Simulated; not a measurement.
# Cd4As4Na4, r2SCAN: a self-consistent calculation at fixed positions

Program: an electronic-structure code (development build), plane waves with its own PAW datasets. The cell is strained, with displaced atoms. It was generated, and needn't be a real material.

## Input

Lengths are in Å, energies in eV and positions fractional. Keys for the starting density, mixing and convergence are left out.

```yaml
crystal:
  lattice:
    - [7.647046, -0.236928, -0.095575]
    - [-0.139824, 4.320664, -0.018494]
    - [-0.101479, -0.033274, 7.86525]
  atoms:
    - { symbol: Cd, position: [0.364582, 0.726436, 0.04404] }
    - { symbol: Cd, position: [0.148401, 0.281698, 0.608785] }
    - { symbol: Cd, position: [0.860387, 0.702827, 0.450788] }
    - { symbol: Cd, position: [0.641635, 0.356756, 0.925953] }
    - { symbol: As, position: [0.696801, 0.70464, 0.146596] }
    - { symbol: As, position: [0.804299, 0.216235, 0.636171] }
    - { symbol: As, position: [0.217468, 0.717566, 0.404633] }
    - { symbol: As, position: [0.310834, 0.243948, 0.940941] }
    - { symbol: Na, position: [0.462713, 0.737684, 0.690869] }
    - { symbol: Na, position: [0.045971, 0.212882, 0.163935] }
    - { symbol: Na, position: [0.982894, 0.741031, 0.820487] }
    - { symbol: Na, position: [0.498094, 0.258682, 0.29602] }
kpoints:
  mp_grid: { grid: [3, 4, 3], shift: [0.0, 0.0, 0.5] }
magnetization:
  spin_polarized: false
scf:
  occupations: { method: gaussian, width: 0.0722 }
  lower_state_search: "off"
hamiltonian:
  pseudopotentials: { kind: paw }
  xc: r2scan
basis:
  ecutwfc: 500
```

## Result

- Free energy: -58488.0475 eV per cell, -4874.0040 eV per atom (its zero depends on the PAW datasets)
- Energy extrapolated to zero smearing: -58488.0475 eV per cell
- Valence electrons: 176
- k-points at the start of the run: 19
- Spin: not polarised

Electrons near each atom are the smooth valence density's integral over a sphere (radii in Å: Cd 1.40, As 1.40, Na 1.40). The spheres may overlap, only waves up to 11 Å⁻¹ are summed, and the values aren't ionic charges.

| Atom | Electrons |
|---|---|
| Cd 1 | 19.14 |
| Cd 2 | 18.83 |
| Cd 3 | 18.81 |
| Cd 4 | 19.02 |
| As 5 | 14.34 |
| As 6 | 14.21 |
| As 7 | 14.14 |
| As 8 | 14.57 |
| Na 9 | 8.31 |
| Na 10 | 8.27 |
| Na 11 | 8.31 |
| Na 12 | 8.33 |

Long-wave Fourier components of the smooth valence density, as the integral over the cell of the density times exp(-iG·r), in electrons:

| h k l | d, Å | Re | Im |
|---|---|---|---|
| 0 0 1 | 7.863 | 5.57 | 6.05 |
| 1 0 0 | 7.633 | -3.45 | -3.92 |
| 1 0 -1 | 5.549 | -39.6 | -9.75 |
| 1 0 1 | 5.408 | -39.5 | 2.20 |
| 0 1 0 | 4.314 | -23.0 | 2.62 |
| 0 0 2 | 3.932 | 27.0 | -7.81 |
| 1 -1 0 | 3.862 | 9.59 | -3.83 |
| 2 0 0 | 3.817 | -23.1 | 5.19 |
| 0 1 -1 | 3.798 | -29.8 | -5.43 |
| 0 1 1 | 3.767 | 21.1 | -5.80 |
| 1 1 0 | 3.658 | 2.83 | -8.03 |
| 1 0 -2 | 3.533 | -3.98 | -3.81 |
| 1 -1 -1 | 3.473 | 11.6 | -1.62 |
| 2 0 -1 | 3.469 | 4.10 | -2.96 |

This state isn't known to be the ground state.
